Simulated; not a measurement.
# Pb2Li6, PBE: a self-consistent calculation at fixed positions

Program: an electronic-structure code (development build), plane waves with its own PAW datasets. The cell is strained, with displaced atoms. It was generated, and needn't be a real material.

## Input

Lengths are in Å, energies in eV and positions fractional. Keys for the starting density, mixing and convergence are left out.

```yaml
crystal:
  lattice:
    - [-6.665421, 3.210288, 3.412889]
    - [3.332942, -0.010709, 3.42406]
    - [3.412006, 3.458653, -0.089774]
  atoms:
    - { symbol: Pb, position: [0.001767, 0.006743, 0.007001] }
    - { symbol: Pb, position: [0.493943, 0.490252, 0.507517] }
    - { symbol: Li, position: [0.24632, 0.746501, 0.760147] }
    - { symbol: Li, position: [0.748575, 0.253988, 0.250088] }
    - { symbol: Li, position: [0.126059, 0.365748, 0.38195] }
    - { symbol: Li, position: [0.625055, 0.896333, 0.874672] }
    - { symbol: Li, position: [0.375057, 0.132252, 0.132559] }
    - { symbol: Li, position: [0.883834, 0.632305, 0.632128] }
kpoints:
  mp_grid: { grid: [3, 4, 4], shift: [0.5, 0.5, 0.5] }
magnetization:
  spin_polarized: false
scf:
  occupations: { method: gaussian, width: 0.0445 }
  lower_state_search: "off"
hamiltonian:
  pseudopotentials: { kind: paw }
  xc: pbe
basis:
  ecutwfc: 420
```

## Result

- Free energy: -25043.4265 eV per cell, -3130.4283 eV per atom (its zero depends on the PAW datasets)
- Energy extrapolated to zero smearing: -25043.4235 eV per cell
- Valence electrons: 46
- k-points at the start of the run: 24
- Spin: not polarised

Electrons near each atom are the smooth valence density's integral over a sphere (radii in Å: Pb 1.40, Li 1.40). The spheres may overlap, only waves up to 11 Å⁻¹ are summed, and the values aren't ionic charges.

| Atom | Electrons |
|---|---|
| Pb 1 | 12.09 |
| Pb 2 | 12.08 |
| Li 3 | 2.50 |
| Li 4 | 2.48 |
| Li 5 | 2.67 |
| Li 6 | 2.64 |
| Li 7 | 2.66 |
| Li 8 | 2.64 |

Long-wave Fourier components of the smooth valence density, as its integral over the cell times exp(-iG·r), in electrons:

| h k l | d, Å | Re | Im |
|---|---|---|---|
| 1 0 0 | 7.677 | 0.14 | -0.74 |
| 0 0 1 | 4.186 | 0.07 | 0.10 |
| 0 1 0 | 4.156 | 0.20 | -1.34 |
| 1 -1 -1 | 4.068 | -0.26 | 0.81 |
| 1 0 -1 | 4.038 | 15.1 | 0.94 |
| 1 -1 0 | 3.913 | 14.7 | -0.02 |
| 0 1 1 | 3.901 | 14.5 | -0.54 |
| 2 0 0 | 3.838 | 14.7 | 0.36 |
| 1 1 0 | 3.441 | 13.0 | 0.91 |
| 1 0 1 | 3.396 | 12.8 | -0.21 |
| 2 -1 -1 | 3.351 | 12.7 | 0.96 |
| 2 0 -1 | 3.170 | -0.32 | -0.91 |
| 1 1 1 | 3.087 | -0.28 | -1.01 |
| 2 -1 0 | 3.062 | 0.18 | -0.36 |

This state isn't known to be the ground state.
